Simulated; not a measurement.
# GaO2CuMg2Ag2, a composed functional: a self-consistent calculation at fixed positions

Program: an electronic-structure code (development build), plane waves with its own PAW datasets. The cell is a stack of two films. It was generated, and needn't be a real material.

## Input

Lengths are in Å, energies in eV and positions fractional. Keys for the starting density, mixing and convergence are left out.

```yaml
crystal:
  lattice:
    - [3.241856, 0.013021, 0.016969]
    - [0.796457, 3.027076, -0.058229]
    - [0.068762, -0.270094, 12.808149]
  atoms:
    - { symbol: Ga, position: [0.374201, 0.946962, 0.128899] }
    - { symbol: O, position: [0.016226, 0.586577, 0.063796] }
    - { symbol: O, position: [0.703938, 0.270244, 0.193191] }
    - { symbol: Cu, position: [0.737433, 0.241135, 0.327655] }
    - { symbol: Mg, position: [0.578454, 0.142015, 0.612885] }
    - { symbol: Mg, position: [0.548835, 0.131688, 0.911089] }
    - { symbol: Ag, position: [0.054247, 0.681272, 0.473155] }
    - { symbol: Ag, position: [0.080979, 0.671865, 0.764498] }
kpoints:
  mp_grid: { grid: [6, 6, 2], shift: [0.5, 0.0, 0.0] }
magnetization:
  spin_polarized: true
scf:
  occupations: { method: fermi_dirac }
hamiltonian:
  pseudopotentials: { kind: paw }
  xc: { exchange: { b88: 0.12, rpbe: 0.88 }, correlation: pbe }
basis:
  ecutwfc: 420
```

## Result

- Free energy: -30609.1603 eV per cell, -3826.1450 eV per atom (its zero depends on the PAW datasets)
- Energy extrapolated to zero smearing: -30609.1410 eV per cell
- Valence electrons: 102
- k-points at the start of the run: 36
- Spin: collinear, with every site's spin moment under 0.01 μB

Electrons near each atom are the smooth valence density's integral over a sphere (radii in Å: Ga 1.40, O 0.95, Cu 1.40, Mg 1.40, Ag 1.40). The spheres may overlap, only waves up to 11 Å⁻¹ are summed, and the values aren't ionic charges.

| Atom | Electrons |
|---|---|
| Ga 1 | 12.40 |
| O 2 | 5.58 |
| O 3 | 5.77 |
| Cu 4 | 18.93 |
| Mg 5 | 9.05 |
| Mg 6 | 8.85 |
| Ag 7 | 18.10 |
| Ag 8 | 18.10 |

Long-wave Fourier components of the smooth valence density, as its integral over the cell times exp(-iG·r), in electrons:

| h k l | d, Å | Re | Im |
|---|---|---|---|
| 0 0 1 | 12.799 | -8.26 | -6.67 |
| 0 0 2 | 6.400 | -6.27 | 3.28 |
| 0 0 3 | 4.266 | -8.48 | -14.8 |
| 0 0 4 | 3.200 | -3.23 | -6.06 |
| 1 0 0 | 3.131 | 6.13 | 7.09 |
| 1 0 1 | 3.056 | 2.38 | -0.85 |
| 1 0 -1 | 3.027 | -26.1 | -13.8 |
| 0 1 0 | 3.022 | 2.85 | -1.72 |
| 0 1 -1 | 2.969 | 23.7 | 3.40 |
| 0 1 1 | 2.914 | -9.58 | -5.27 |
| 1 0 2 | 2.836 | -10.2 | 0.98 |
| 1 0 -2 | 2.790 | 13.1 | -16.2 |
| 0 1 -2 | 2.778 | -6.52 | 16.6 |
| 0 1 2 | 2.689 | 7.50 | 2.06 |

This state isn't known to be the ground state.
